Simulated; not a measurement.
# GeK2Cl6, PBE: a self-consistent calculation at fixed positions

Program: an electronic-structure code (development build), plane waves with its own PAW datasets. The cell is a known structure type with other elements put in, then strained and with its atoms displaced. It was generated, and needn't be a real material.

## Input

Lengths are in Å, energies in eV and positions fractional. Keys for the starting density, mixing and convergence are left out.

```yaml
crystal:
  lattice:
    - [0.008331, 4.969317, 4.976603]
    - [4.966789, 0.012492, 4.972443]
    - [4.969939, 4.968307, 0.009342]
  atoms:
    - { symbol: Ge, position: [0.983773, 0.992187, 0.01457] }
    - { symbol: K, position: [0.240987, 0.261238, 0.245862] }
    - { symbol: K, position: [0.744547, 0.736061, 0.758284] }
    - { symbol: Cl, position: [0.759138, 0.242446, 0.254584] }
    - { symbol: Cl, position: [0.248495, 0.757732, 0.239788] }
    - { symbol: Cl, position: [0.238595, 0.748644, 0.757356] }
    - { symbol: Cl, position: [0.750588, 0.239148, 0.762217] }
    - { symbol: Cl, position: [0.261631, 0.241868, 0.751546] }
    - { symbol: Cl, position: [0.768708, 0.749639, 0.238076] }
kpoints:
  mp_grid: { grid: [3, 3, 3], shift: [0.5, 0.5, 0.0] }
magnetization:
  spin_polarized: false
scf:
  occupations: { method: fermi_dirac }
  lower_state_search: "off"
hamiltonian:
  pseudopotentials: { kind: paw }
  xc: pbe
basis:
  ecutwfc: 420
```

## Result

- Free energy: -13859.2691 eV per cell, -1539.9188 eV per atom (its zero depends on the PAW datasets)
- Energy extrapolated to zero smearing: -13859.2682 eV per cell
- Valence electrons: 74
- k-points at the start of the run: 14
- Spin: not polarised

Electrons near each atom are the smooth valence density's integral over a sphere (radii in Å: Ge 1.40, K 1.40, Cl 1.28). The spheres may overlap, only waves up to 11 Å⁻¹ are summed, and the values aren't ionic charges.

| Atom | Electrons |
|---|---|
| Ge 1 | 12.77 |
| K 2 | 7.79 |
| K 3 | 7.80 |
| Cl 4 | 6.17 |
| Cl 5 | 6.17 |
| Cl 6 | 6.16 |
| Cl 7 | 6.17 |
| Cl 8 | 6.14 |
| Cl 9 | 6.21 |

Long-wave Fourier components of the smooth valence density, as its integral over the cell times exp(-iG·r), in electrons:

| h k l | d, Å | Re | Im |
|---|---|---|---|
| 1 1 1 | 5.745 | 12.4 | 0.66 |
| 1 0 0 | 5.732 | 13.4 | 1.08 |
| 0 0 1 | 5.731 | 14.1 | -1.01 |
| 0 1 0 | 5.726 | 12.2 | 0.57 |
| 1 1 0 | 4.970 | 8.70 | 2.30 |
| 0 1 1 | 4.964 | 8.73 | 0.36 |
| 1 0 1 | 4.963 | 8.80 | -1.31 |
| 2 1 1 | 3.516 | 12.9 | 3.74 |
| 1 2 1 | 3.514 | 12.8 | 1.68 |
| 1 1 2 | 3.514 | 13.0 | 0.30 |
| 1 0 -1 | 3.510 | 12.9 | 3.44 |
| 0 1 -1 | 3.507 | 12.9 | 2.15 |
| 1 -1 0 | 3.506 | 12.9 | 0.19 |
| 2 2 1 | 3.000 | 7.15 | 1.92 |

This state isn't known to be the ground state.
